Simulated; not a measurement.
# Sn, PBE: a self-consistent calculation at fixed positions

Program: an electronic-structure code (development build), plane waves with its own PAW datasets. The system is an isolated atom, molecule or cluster in a periodic box.

## Input

Lengths are in Å, energies in eV and positions fractional. Keys for the starting density, mixing and convergence are left out.

```yaml
crystal:
  lattice:
    - [9.90788, 0.0, 0.0]
    - [0.0, 11.801304, 0.0]
    - [0.0, 0.0, 8.613005]
  atoms:
    - { symbol: Sn, position: [0.642395, 0.537842, 0.17433] }
kpoints:
  mp_grid: { grid: [1, 1, 1], shift: [0.0, 0.0, 0.0] }
magnetization:
  spin_polarized: false
scf:
  occupations: { method: fermi_dirac }
  lower_state_search: "off"
hamiltonian:
  pseudopotentials: { kind: paw }
  xc: pbe
basis:
  ecutwfc: 420
```

## Result

- Free energy: -6020.7563 eV per cell, -6020.7563 eV per atom (its zero depends on the PAW datasets)
- Energy extrapolated to zero smearing: -6020.5654 eV per cell
- Valence electrons: 14
- k-points at the start of the run: 1
- Spin: not polarised

Electrons near each atom are the smooth valence density's integral over a sphere (radii in Å: Sn 1.40). The spheres may overlap, only waves up to 11 Å⁻¹ are summed, and the values aren't ionic charges.

| Atom | Electrons |
|---|---|
| Sn 1 | 11.96 |

Long-wave Fourier components of the smooth valence density, as its integral over the cell times exp(-iG·r), in electrons:

| h k l | d, Å | Re | Im |
|---|---|---|---|
| 0 1 0 | 11.801 | -13.0 | 3.14 |
| 1 0 0 | 9.908 | -8.19 | 10.2 |
| 0 0 1 | 8.613 | 5.88 | -11.4 |
| 1 1 0 | 7.588 | 5.32 | -11.3 |
| 1 -1 0 | 7.588 | 9.92 | -7.65 |
| 0 1 1 | 6.957 | -2.90 | 11.9 |
| 0 1 -1 | 6.957 | -8.04 | -9.30 |
| 1 0 1 | 6.500 | 4.92 | 11.0 |
| 1 0 -1 | 6.500 | -11.8 | -2.41 |
| 0 2 0 | 5.901 | 10.4 | -5.37 |
| 1 1 1 | 5.694 | -7.09 | -9.19 |
| 1 1 -1 | 5.694 | 11.6 | -0.43 |
| 1 -1 1 | 5.694 | -2.09 | -11.4 |
| 1 -1 -1 | 5.694 | 10.5 | 4.93 |

This state isn't known to be the ground state.
